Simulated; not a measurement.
# Gd2Tl6, a composed functional: a self-consistent calculation at fixed positions

Program: an electronic-structure code (development build), plane waves with its own PAW datasets. The cell is strained, with displaced atoms. It was generated, and needn't be a real material.

## Input

Lengths are in Å, energies in eV and positions fractional. Keys for the starting density, mixing and convergence are left out.

```yaml
crystal:
  lattice:
    - [9.327767, 0.184745, 0.045015]
    - [0.092372, 4.547773, 0.008375]
    - [0.022507, 0.008375, 4.651621]
  atoms:
    - { symbol: Gd, position: [0.002776, 0.029781, 0.976506] }
    - { symbol: Gd, position: [0.490699, 0.031626, 0.98377] }
    - { symbol: Tl, position: [0.984134, 0.463155, 0.528641] }
    - { symbol: Tl, position: [0.502941, 0.527475, 0.52657] }
    - { symbol: Tl, position: [0.264548, 0.014235, 0.496654] }
    - { symbol: Tl, position: [0.761733, 0.9832, 0.494825] }
    - { symbol: Tl, position: [0.244926, 0.50609, 0.99358] }
    - { symbol: Tl, position: [0.753865, 0.491927, 0.020708] }
kpoints:
  mp_grid: { grid: [2, 4, 4], shift: [0.0, 0.5, 0.5] }
magnetization:
  spin_polarized: false
scf:
  occupations: { method: fermi_dirac }
  lower_state_search: "off"
hamiltonian:
  pseudopotentials: { kind: paw }
  xc: { exchange: slater, correlation: pbe }
basis:
  ecutwfc: 420
```

## Result

- Free energy: -84402.1351 eV per cell, -10550.2669 eV per atom (its zero depends on the PAW datasets)
- Energy extrapolated to zero smearing: -84401.2708 eV per cell
- Valence electrons: 114
- k-points at the start of the run: 16
- Spin: not polarised

Electrons near each atom are the smooth valence density's integral over a sphere (radii in Å: Gd 1.40, Tl 1.40). The spheres may overlap, only waves up to 11 Å⁻¹ are summed, and the values aren't ionic charges.

| Atom | Electrons |
|---|---|
| Gd 1 | 15.91 |
| Gd 2 | 15.88 |
| Tl 3 | 11.40 |
| Tl 4 | 11.36 |
| Tl 5 | 11.36 |
| Tl 6 | 11.35 |
| Tl 7 | 11.36 |
| Tl 8 | 11.36 |

Long-wave Fourier components of the smooth valence density, as its integral over the cell times exp(-iG·r), in electrons:

| h k l | d, Å | Re | Im |
|---|---|---|---|
| 1 0 0 | 9.322 | 0.43 | 0.15 |
| 2 0 0 | 4.661 | 8.42 | 5.77 |
| 0 0 1 | 4.651 | 8.39 | 5.47 |
| 0 1 0 | 4.545 | 8.13 | -5.84 |
| 1 0 1 | 4.178 | 2.27 | -1.44 |
| 1 1 0 | 4.151 | -1.43 | -5.39 |
| 1 0 -1 | 4.146 | -0.88 | -2.82 |
| 1 -1 0 | 4.022 | 0.49 | 1.31 |
| 2 1 0 | 3.321 | 8.28 | -2.45 |
| 2 0 1 | 3.308 | 7.25 | 3.67 |
| 2 0 -1 | 3.277 | 7.55 | -9.31 |
| 0 1 1 | 3.256 | 6.97 | -3.57 |
| 0 1 -1 | 3.245 | 5.77 | -4.56 |
| 2 -1 0 | 3.191 | 6.85 | 6.94 |

This state isn't known to be the ground state.
